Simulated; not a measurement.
# N2Nb2, revPBE with spin-orbit coupling: a self-consistent calculation at fixed positions

Program: an electronic-structure code (development build), plane waves with its own PAW datasets. The cell is a known structure type with other elements put in, at an estimated volume. It was generated, and needn't be a real material.

## Input

Lengths are in Å, energies in eV and positions fractional. Keys for the starting density, mixing and convergence are left out.

```yaml
crystal:
  lattice:
    - [1.482717, 2.568139, 0.0]
    - [-1.482717, 2.568139, 0.0]
    - [0.0, 0.0, 5.819842]
  atoms:
    - { symbol: "N", position: [0.0, 0.0, 0.0] }
    - { symbol: "N", position: [0.0, 0.0, 0.5] }
    - { symbol: Nb, position: [0.3333, 0.3334, 0.25], spin: 1, spin_axis: [0.0, 0.0, 1.0] }
    - { symbol: Nb, position: [0.3333, 0.3334, 0.75], spin: 1, spin_axis: [0.0, 0.0, 1.0] }
kpoints:
  mp_grid: { grid: [7, 7, 3], shift: [0.0, 0.0, 0.5] }
magnetization:
  noncollinear: true
  spin_orbit: true
scf:
  occupations: { method: fermi_dirac, width: 0.0145 }
hamiltonian:
  pseudopotentials: { kind: paw_fr }
  xc: revpbe
basis:
  ecutwfc: 420
```

## Result

- Free energy: -9890.9509 eV per cell, -2472.7377 eV per atom (its zero depends on the PAW datasets)
- Energy extrapolated to zero smearing: -9890.9508 eV per cell
- Valence electrons: 36
- k-points at the start of the run: 56
- Spin: spinor wavefunctions, with every site's spin moment under 0.01 μB

Electrons near each atom are the smooth valence density's integral over a sphere (radii in Å: N 1.02, Nb 1.40). The spheres may overlap, only waves up to 11 Å⁻¹ are summed, and the values aren't ionic charges.

| Atom | Electrons |
|---|---|
| N 1 | 4.97 |
| N 2 | 4.97 |
| Nb 3 | 11.68 |
| Nb 4 | 11.68 |

Long-wave Fourier components of the smooth valence density, as its integral over the cell times exp(-iG·r), in electrons:

| h k l | d, Å | Re | Im |
|---|---|---|---|
| 0 0 2 | 2.910 | -6.58 | 0.00 |
| 0 1 0 | 2.568 | 0.23 | -9.56 |
| 1 0 0 | 2.568 | 0.23 | -9.57 |
| 1 1 0 | 2.568 | 0.23 | 9.57 |
| 0 1 2 | 1.925 | 7.32 | 5.88 |
| 0 1 -2 | 1.925 | 7.32 | 5.88 |
| 1 0 2 | 1.925 | 7.31 | 5.88 |
| 1 0 -2 | 1.925 | 7.31 | 5.88 |
| 1 1 2 | 1.925 | 7.31 | -5.88 |
| 1 1 -2 | 1.925 | 7.31 | -5.88 |
| 1 -1 0 | 1.483 | 5.52 | 0.00 |
| 1 2 0 | 1.483 | 5.52 | 0.00 |
| 2 1 0 | 1.483 | 5.52 | 0.00 |
| 0 0 4 | 1.455 | 5.29 | 0.00 |

This state isn't known to be the ground state.
